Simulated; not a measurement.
# Ge2Au2Y2, PBE: a self-consistent calculation at fixed positions

Program: an electronic-structure code (development build), plane waves with its own PAW datasets. The cell is strained, with displaced atoms. It was generated, and needn't be a real material.

## Input

Lengths are in Å, energies in eV and positions fractional. Keys for the starting density, mixing and convergence are left out.

```yaml
crystal:
  lattice:
    - [2.296177, 3.925581, 0.050135]
    - [-2.111268, 3.818824, 0.10159]
    - [-0.085275, 0.145175, 7.199327]
  atoms:
    - { symbol: Ge, position: [0.342746, 0.331151, 0.832252] }
    - { symbol: Ge, position: [0.674566, 0.649231, 0.332459] }
    - { symbol: Au, position: [0.324709, 0.315797, 0.250062] }
    - { symbol: Au, position: [0.673874, 0.672432, 0.755272] }
    - { symbol: "Y", position: [0.003006, 0.012238, 0.042028] }
    - { symbol: "Y", position: [0.01059, 0.987838, 0.542312] }
kpoints:
  mp_grid: { grid: [5, 5, 3], shift: [0.0, 0.0, 0.0] }
magnetization:
  spin_polarized: false
scf:
  occupations: { method: fermi_dirac }
  lower_state_search: "off"
hamiltonian:
  pseudopotentials: { kind: paw }
  xc: pbe
basis:
  ecutwfc: 420
```

## Result

- Free energy: -42590.8810 eV per cell, -7098.4802 eV per atom (its zero depends on the PAW datasets)
- Energy extrapolated to zero smearing: -42590.8624 eV per cell
- Valence electrons: 88
- k-points at the start of the run: 38
- Spin: not polarised

Electrons near each atom are the smooth valence density's integral over a sphere (radii in Å: Ge 1.40, Au 1.40, Y 1.40). The spheres may overlap, only waves up to 11 Å⁻¹ are summed, and the values aren't ionic charges.

| Atom | Electrons |
|---|---|
| Ge 1 | 13.11 |
| Ge 2 | 13.11 |
| Au 3 | 18.05 |
| Au 4 | 18.04 |
| Y 5 | 8.90 |
| Y 6 | 8.91 |

Long-wave Fourier components of the smooth valence density, as the integral over the cell of the density times exp(-iG·r), in electrons:

| h k l | d, Å | Re | Im |
|---|---|---|---|
| 0 0 1 | 7.194 | 0.56 | 0.01 |
| 1 0 0 | 3.909 | -10.5 | -0.03 |
| 1 1 0 | 3.866 | -13.5 | -1.37 |
| 0 1 0 | 3.748 | -10.7 | -1.19 |
| 0 0 2 | 3.597 | -26.8 | 12.8 |
| 1 1 1 | 3.465 | 4.20 | 9.06 |
| 1 0 -1 | 3.437 | 6.87 | -7.33 |
| 1 0 1 | 3.432 | -8.18 | -9.21 |
| 0 1 1 | 3.381 | -8.02 | -9.02 |
| 1 1 -1 | 3.349 | -4.65 | 7.41 |
| 0 1 -1 | 3.270 | 8.41 | -9.02 |
| 1 1 2 | 2.688 | 25.1 | -11.9 |
| 0 1 2 | 2.650 | 21.5 | -12.5 |
| 1 0 -2 | 2.649 | 22.9 | 12.1 |

This state isn't known to be the ground state.
